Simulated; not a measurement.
# Pt2Sn4, r2SCAN: a self-consistent calculation at fixed positions

Program: an electronic-structure code (development build), plane waves with its own PAW datasets. The cell is strained, with displaced atoms. It was generated, and needn't be a real material.

## Input

Lengths are in Å, energies in eV and positions fractional. Keys for the starting density, mixing and convergence are left out.

```yaml
crystal:
  lattice:
    - [-6.597154, 3.260513, 3.262171]
    - [3.322269, 0.033848, 3.275707]
    - [3.334261, 3.310026, 0.021856]
  atoms:
    - { symbol: Pt, position: [0.990592, 0.026526, 0.016448] }
    - { symbol: Pt, position: [0.496338, 0.50045, 0.496563] }
    - { symbol: Sn, position: [0.117377, 0.396543, 0.352894] }
    - { symbol: Sn, position: [0.618255, 0.891517, 0.866649] }
    - { symbol: Sn, position: [0.366764, 0.166422, 0.082427] }
    - { symbol: Sn, position: [0.873336, 0.624472, 0.642644] }
kpoints:
  mp_grid: { grid: [3, 5, 5], shift: [0.0, 0.5, 0.0] }
magnetization:
  spin_polarized: false
scf:
  occupations: { method: cold, width: 0.1694 }
  lower_state_search: "off"
hamiltonian:
  pseudopotentials: { kind: paw }
  xc: r2scan
basis:
  ecutwfc: 500
```

## Result

- Free energy: -49230.5003 eV per cell, -8205.0834 eV per atom (its zero depends on the PAW datasets)
- Energy extrapolated to zero smearing: -49230.5001 eV per cell
- Valence electrons: 92
- k-points at the start of the run: 38
- Spin: not polarised

Electrons near each atom are the smooth valence density's integral over a sphere (radii in Å: Pt 1.40, Sn 1.40). The spheres may overlap, only waves up to 11 Å⁻¹ are summed, and the values aren't ionic charges.

| Atom | Electrons |
|---|---|
| Pt 1 | 17.08 |
| Pt 2 | 17.05 |
| Sn 3 | 12.21 |
| Sn 4 | 12.20 |
| Sn 5 | 12.20 |
| Sn 6 | 12.22 |

Long-wave Fourier components of the smooth valence density, as its integral over the cell times exp(-iG·r), in electrons:

| h k l | d, Å | Re | Im |
|---|---|---|---|
| 1 0 0 | 7.572 | 0.40 | 0.30 |
| 1 -1 -1 | 4.011 | -1.56 | 4.07 |
| 0 0 1 | 3.970 | 2.99 | 0.61 |
| 0 1 0 | 3.940 | -2.42 | -3.53 |
| 0 1 1 | 3.831 | 25.3 | -3.24 |
| 1 0 -1 | 3.797 | 26.1 | 2.41 |
| 2 0 0 | 3.786 | 26.6 | 2.17 |
| 1 -1 0 | 3.779 | 25.7 | 3.46 |
| 2 -1 -1 | 3.313 | -12.2 | 0.83 |
| 1 0 1 | 3.289 | -10.8 | -4.31 |
| 1 1 0 | 3.267 | -11.2 | 1.95 |
| 1 1 1 | 3.029 | -1.51 | -3.35 |
| 2 0 -1 | 3.013 | 1.91 | 3.36 |
| 2 -1 0 | 3.008 | -2.30 | 0.45 |

This state isn't known to be the ground state.
